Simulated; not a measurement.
# PtHf, a composed functional: a self-consistent calculation at fixed positions

Program: an electronic-structure code (development build), plane waves with its own PAW datasets. The cell is a known structure type with other elements put in, at an estimated volume. It was generated, and needn't be a real material.

## Input

Lengths are in Å, energies in eV and positions fractional. Keys for the starting density, mixing and convergence are left out.

```yaml
crystal:
  lattice:
    - [3.388149, 0.0, 0.0]
    - [0.0, 3.388149, 0.0]
    - [0.0, 0.0, 3.388149]
  atoms:
    - { symbol: Pt, position: [0.5, 0.5, 0.5] }
    - { symbol: Hf, position: [0.0, 0.0, 0.0] }
kpoints:
  mp_grid: { grid: [5, 5, 5], shift: [0.0, 0.0, 0.0] }
magnetization:
  spin_polarized: false
scf:
  occupations: { method: fermi_dirac }
  lower_state_search: "off"
hamiltonian:
  pseudopotentials: { kind: paw }
  xc: { exchange: { b88: 0.31, rpbe: 0.69 }, correlation: pbe }
basis:
  ecutwfc: 420
```

## Result

- Free energy: -28287.8267 eV per cell, -14143.9133 eV per atom (its zero depends on the PAW datasets)
- Energy extrapolated to zero smearing: -28287.7980 eV per cell
- Valence electrons: 44
- k-points at the start of the run: 10
- Spin: not polarised

Electrons near each atom are the smooth valence density's integral over a sphere (radii in Å: Pt 1.40, Hf 1.40). The spheres may overlap, only waves up to 11 Å⁻¹ are summed, and the values aren't ionic charges.

| Atom | Electrons |
|---|---|
| Pt 1 | 17.03 |
| Hf 2 | 23.83 |

Long-wave Fourier components of the smooth valence density, as its integral over the cell times exp(-iG·r), in electrons:

| h k l | d, Å | Re | Im |
|---|---|---|---|
| 0 0 1 | 3.388 | 6.57 | 0.00 |
| 0 1 0 | 3.388 | 6.57 | 0.00 |
| 1 0 0 | 3.388 | 6.57 | 0.00 |
| 0 1 1 | 2.396 | 22.9 | 0.00 |
| 0 1 -1 | 2.396 | 22.9 | 0.00 |
| 1 0 1 | 2.396 | 22.9 | 0.00 |
| 1 0 -1 | 2.396 | 22.9 | 0.00 |
| 1 1 0 | 2.396 | 22.9 | 0.00 |
| 1 -1 0 | 2.396 | 22.9 | 0.00 |
| 1 1 1 | 1.956 | 5.84 | 0.00 |
| 1 1 -1 | 1.956 | 5.84 | 0.00 |
| 1 -1 1 | 1.956 | 5.84 | 0.00 |
| 1 -1 -1 | 1.956 | 5.84 | 0.00 |
| 0 0 2 | 1.694 | 14.2 | 0.00 |

This state isn't known to be the ground state.
